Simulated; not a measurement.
# Yb4Ge8Ir4, PBE: a self-consistent calculation at fixed positions

Program: an electronic-structure code (development build), plane waves with its own PAW datasets. The cell is a known structure type with other elements put in, at an estimated volume. It was generated, and needn't be a real material.

## Input

Lengths are in Å, energies in eV and positions fractional. Keys for the starting density, mixing and convergence are left out.

```yaml
crystal:
  lattice:
    - [0.0, 0.0, 8.639637]
    - [4.157065, 0.0, 0.0]
    - [2.078533, 7.828323, -4.319818]
  atoms:
    - { symbol: Yb, position: [0.2543, 0.0, 0.0] }
    - { symbol: Yb, position: [0.7457, 0.0, 0.0] }
    - { symbol: Ge, position: [0.0866, 0.4134, 0.1732] }
    - { symbol: Ge, position: [0.9134, 0.5866, 0.8268] }
    - { symbol: Ge, position: [0.5768, 0.4232, 0.1536] }
    - { symbol: Ge, position: [0.4232, 0.5768, 0.8464] }
    - { symbol: Yb, position: [0.7176, 0.7824, 0.4352] }
    - { symbol: Yb, position: [0.2824, 0.2176, 0.5648] }
    - { symbol: Ge, position: [0.6371, 0.2059, 0.5882] }
    - { symbol: Ge, position: [0.0489, 0.7941, 0.4118] }
    - { symbol: Ge, position: [0.3629, 0.7941, 0.4118] }
    - { symbol: Ge, position: [0.9511, 0.2059, 0.5882] }
    - { symbol: Ir, position: [0.3761, 0.3554, 0.2892] }
    - { symbol: Ir, position: [0.0869, 0.6446, 0.7108] }
    - { symbol: Ir, position: [0.6239, 0.6446, 0.7108] }
    - { symbol: Ir, position: [0.9131, 0.3554, 0.2892] }
kpoints:
  mp_grid: { grid: [3, 5, 3], shift: [0.0, 0.5, 0.5] }
magnetization:
  spin_polarized: false
scf:
  occupations: { method: fermi_dirac }
  lower_state_search: "off"
hamiltonian:
  pseudopotentials: { kind: paw }
  xc: pbe
basis:
  ecutwfc: 420
```

## Result

- Free energy: -137288.4108 eV per cell, -8580.5257 eV per atom (its zero depends on the PAW datasets)
- Energy extrapolated to zero smearing: -137288.1171 eV per cell
- Valence electrons: 276
- k-points at the start of the run: 16
- Spin: not polarised

Electrons near each atom are the smooth valence density's integral over a sphere (radii in Å: Yb 1.40, Ge 1.40, Ir 1.40). The spheres may overlap, only waves up to 11 Å⁻¹ are summed, and the values aren't ionic charges.

| Atom | Electrons |
|---|---|
| Yb 1 | 22.00 |
| Yb 2 | 22.00 |
| Ge 3 | 13.76 |
| Ge 4 | 13.76 |
| Ge 5 | 13.20 |
| Ge 6 | 13.20 |
| Yb 7 | 22.32 |
| Yb 8 | 22.32 |
| Ge 9 | 13.58 |
| Ge 10 | 13.58 |
| Ge 11 | 13.58 |
| Ge 12 | 13.58 |
| Ir 13 | 16.51 |
| Ir 14 | 16.51 |
| Ir 15 | 16.51 |
| Ir 16 | 16.51 |

Long-wave Fourier components of the smooth valence density, as its integral over the cell times exp(-iG·r), in electrons:

| h k l | d, Å | Re | Im |
|---|---|---|---|
| 0 0 1 | 7.828 | -29.1 | 0.00 |
| 1 0 0 | 7.564 | 1.25 | 0.00 |
| 1 0 -1 | 7.564 | 1.25 | 0.00 |
| 1 0 -2 | 4.467 | -7.23 | 0.00 |
| 1 0 1 | 4.467 | -7.23 | 0.00 |
| 2 0 -1 | 4.320 | -22.7 | 0.00 |
| 0 1 0 | 4.018 | -12.0 | 0.00 |
| 0 1 1 | 4.018 | -12.0 | 0.00 |
| 0 0 2 | 3.914 | 19.3 | 0.00 |
| 2 0 0 | 3.782 | -22.8 | 0.00 |
| 2 0 -2 | 3.782 | -22.8 | 0.00 |
| 1 1 0 | 3.746 | -19.6 | 0.00 |
| 1 -1 -1 | 3.746 | -19.6 | 0.00 |
| 1 1 1 | 3.379 | 15.4 | 0.00 |

This state isn't known to be the ground state.
